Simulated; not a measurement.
# CaAu2Ge2, r2SCAN with spin-orbit coupling: a self-consistent calculation at fixed positions

Program: an electronic-structure code (development build), plane waves with its own PAW datasets. The cell is strained, with displaced atoms. It was generated, and needn't be a real material.

## Input

Lengths are in Å, energies in eV and positions fractional. Keys for the starting density, mixing and convergence are left out.

```yaml
crystal:
  lattice:
    - [-0.005021, 4.20589, -0.130034]
    - [4.466094, -0.005021, -0.043868]
    - [2.281188, 2.250575, -5.342397]
  atoms:
    - { symbol: Ca, position: [0.003958, 0.01361, 0.000189] }
    - { symbol: Au, position: [0.720529, 0.248871, 0.503683] }
    - { symbol: Au, position: [0.263689, 0.747273, 0.500385] }
    - { symbol: Ge, position: [0.376017, 0.373355, 0.24437] }
    - { symbol: Ge, position: [0.617073, 0.618237, 0.729924] }
kpoints:
  mp_grid: { grid: [5, 5, 4], shift: [0.0, 0.5, 0.5] }
magnetization:
  noncollinear: true
  spin_orbit: true
scf:
  occupations: { method: fermi_dirac }
hamiltonian:
  pseudopotentials: { kind: paw_fr }
  xc: r2scan
basis:
  ecutwfc: 500
```

## Result

- Free energy: -36700.2688 eV per cell, -7340.0538 eV per atom (its zero depends on the PAW datasets)
- Energy extrapolated to zero smearing: -36700.2391 eV per cell
- Valence electrons: 76
- k-points at the start of the run: 50
- Spin: spinor wavefunctions, with every site's spin moment under 0.01 μB

Electrons near each atom are the smooth valence density's integral over a sphere (radii in Å: Ca 1.40, Au 1.40, Ge 1.40). The spheres may overlap, only waves up to 11 Å⁻¹ are summed, and the values aren't ionic charges.

| Atom | Electrons |
|---|---|
| Ca 1 | 8.36 |
| Au 2 | 18.13 |
| Au 3 | 18.13 |
| Ge 4 | 13.15 |
| Ge 5 | 13.32 |

Long-wave Fourier components of the smooth valence density, as its integral over the cell times exp(-iG·r), in electrons:

| h k l | d, Å | Re | Im |
|---|---|---|---|
| 0 0 1 | 5.247 | -25.3 | 0.32 |
| 0 1 1 | 4.138 | -7.47 | -2.21 |
| 0 1 0 | 4.080 | -9.38 | -1.03 |
| 1 0 1 | 3.982 | -4.06 | -1.53 |
| 1 0 0 | 3.822 | -13.0 | -0.71 |
| 1 -1 0 | 3.064 | 1.55 | -0.64 |
| 1 1 1 | 3.055 | 1.24 | 0.72 |
| 0 1 2 | 2.780 | 18.7 | 2.22 |
| 1 0 2 | 2.770 | 16.9 | 2.43 |
| 0 1 -1 | 2.728 | 18.2 | -1.16 |
| 1 1 2 | 2.708 | 23.8 | -0.34 |
| 1 -1 1 | 2.682 | 24.8 | 0.74 |
| 0 0 2 | 2.624 | 7.74 | -3.42 |
| 1 0 -1 | 2.613 | 20.5 | -0.68 |

This state isn't known to be the ground state.
